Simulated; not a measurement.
# YbBi2Mg2, PBE: a self-consistent calculation at fixed positions

Program: an electronic-structure code (development build), plane waves with its own PAW datasets. The cell is strained, with displaced atoms. It was generated, and needn't be a real material.

## Input

Lengths are in Å, energies in eV and positions fractional. Keys for the starting density, mixing and convergence are left out.

```yaml
crystal:
  lattice:
    - [2.496824, 4.178189, -0.014924]
    - [-2.406506, 4.126044, -0.036706]
    - [0.035238, -0.048223, 7.860311]
  atoms:
    - { symbol: Yb, position: [0.003166, 0.9976, 0.938258] }
    - { symbol: Bi, position: [0.665668, 0.660043, 0.245014] }
    - { symbol: Bi, position: [0.286093, 0.297678, 0.769971] }
    - { symbol: Mg, position: [0.69566, 0.698031, 0.644062] }
    - { symbol: Mg, position: [0.341609, 0.334278, 0.369663] }
kpoints:
  mp_grid: { grid: [4, 4, 3], shift: [0.5, 0.5, 0.5] }
magnetization:
  spin_polarized: false
scf:
  occupations: { method: fermi_dirac }
  lower_state_search: "off"
hamiltonian:
  pseudopotentials: { kind: paw }
  xc: pbe
basis:
  ecutwfc: 420
```

## Result

- Free energy: -42437.2036 eV per cell, -8487.4407 eV per atom (its zero depends on the PAW datasets)
- Energy extrapolated to zero smearing: -42437.1627 eV per cell
- Valence electrons: 74
- k-points at the start of the run: 24
- Spin: not polarised

Electrons near each atom are the smooth valence density's integral over a sphere (radii in Å: Yb 1.40, Bi 1.40, Mg 1.40). The spheres may overlap, only waves up to 11 Å⁻¹ are summed, and the values aren't ionic charges.

| Atom | Electrons |
|---|---|
| Yb 1 | 22.03 |
| Bi 2 | 12.94 |
| Bi 3 | 13.13 |
| Mg 4 | 8.88 |
| Mg 5 | 8.80 |

Long-wave Fourier components of the smooth valence density, as its integral over the cell times exp(-iG·r), in electrons:

| h k l | d, Å | Re | Im |
|---|---|---|---|
| 0 0 1 | 7.860 | 10.7 | 8.79 |
| 1 0 0 | 4.262 | 4.42 | -0.78 |
| 0 1 0 | 4.182 | 3.79 | -0.23 |
| 1 1 0 | 4.151 | -4.69 | -2.00 |
| 0 0 2 | 3.930 | -9.02 | 15.3 |
| 1 0 1 | 3.749 | 28.7 | 9.43 |
| 1 0 -1 | 3.744 | 13.4 | -12.1 |
| 0 1 -1 | 3.714 | 13.8 | -10.8 |
| 1 1 -1 | 3.690 | 26.3 | -2.27 |
| 0 1 1 | 3.671 | 27.1 | 9.51 |
| 1 1 1 | 3.652 | 17.1 | -0.66 |
| 1 0 2 | 2.891 | 32.4 | 8.91 |
| 1 0 -2 | 2.887 | 3.13 | -10.4 |
| 0 1 -2 | 2.884 | 4.07 | -10.0 |

This state isn't known to be the ground state.
